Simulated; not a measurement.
# PrPb3, PBE: a self-consistent calculation at fixed positions

Program: an electronic-structure code (development build), plane waves with its own PAW datasets. The cell matches entry 1522503 of the Crystallography Open Database, at 0.991 times its volume per atom.

## Input

Lengths are in Å, energies in eV and positions fractional. Keys for the starting density, mixing and convergence are left out.

```yaml
crystal:
  lattice:
    - [4.844472, 0.0, 0.0]
    - [0.0, 4.844472, 0.0]
    - [0.0, 0.0, 4.844472]
  atoms:
    - { symbol: Pr, position: [0.0, 0.0, 0.0] }
    - { symbol: Pb, position: [0.0, 0.5, 0.5] }
    - { symbol: Pb, position: [0.5, 0.0, 0.5] }
    - { symbol: Pb, position: [0.5, 0.5, 0.0] }
kpoints:
  mp_grid: { grid: [4, 4, 4], shift: [0.0, 0.0, 0.0] }
magnetization:
  spin_polarized: false
scf:
  occupations: { method: tetrahedron }
  lower_state_search: "off"
hamiltonian:
  pseudopotentials: { kind: paw }
  xc: pbe
basis:
  ecutwfc: 420
```

## Result

- Free energy: -42654.6185 eV per cell, -10663.6546 eV per atom (its zero depends on the PAW datasets)
- Valence electrons: 55
- k-points at the start of the run: 10
- Spin: not polarised

Electrons near each atom are the smooth valence density's integral over a sphere (radii in Å: Pr 1.40, Pb 1.40). The spheres may overlap, only waves up to 11 Å⁻¹ are summed, and the values aren't ionic charges.

| Atom | Electrons |
|---|---|
| Pr 1 | 10.43 |
| Pb 2 | 12.07 |
| Pb 3 | 12.07 |
| Pb 4 | 12.07 |

Long-wave Fourier components of the smooth valence density, as its integral over the cell times exp(-iG·r), in electrons:

| h k l | d, Å | Re | Im |
|---|---|---|---|
| 0 0 1 | 4.845 | -1.65 | 0.00 |
| 0 1 0 | 4.845 | -1.65 | 0.00 |
| 1 0 0 | 4.845 | -1.65 | 0.00 |
| 0 1 1 | 3.426 | -1.95 | 0.00 |
| 0 1 -1 | 3.426 | -1.95 | 0.00 |
| 1 0 1 | 3.426 | -1.95 | 0.00 |
| 1 0 -1 | 3.426 | -1.95 | 0.00 |
| 1 1 0 | 3.426 | -1.95 | 0.00 |
| 1 -1 0 | 3.426 | -1.95 | 0.00 |
| 1 1 1 | 2.797 | 25.7 | 0.00 |
| 1 1 -1 | 2.797 | 25.7 | 0.00 |
| 1 -1 1 | 2.797 | 25.7 | 0.00 |
| 1 -1 -1 | 2.797 | 25.7 | 0.00 |
| 0 0 2 | 2.422 | 21.1 | 0.00 |

This state isn't known to be the ground state.
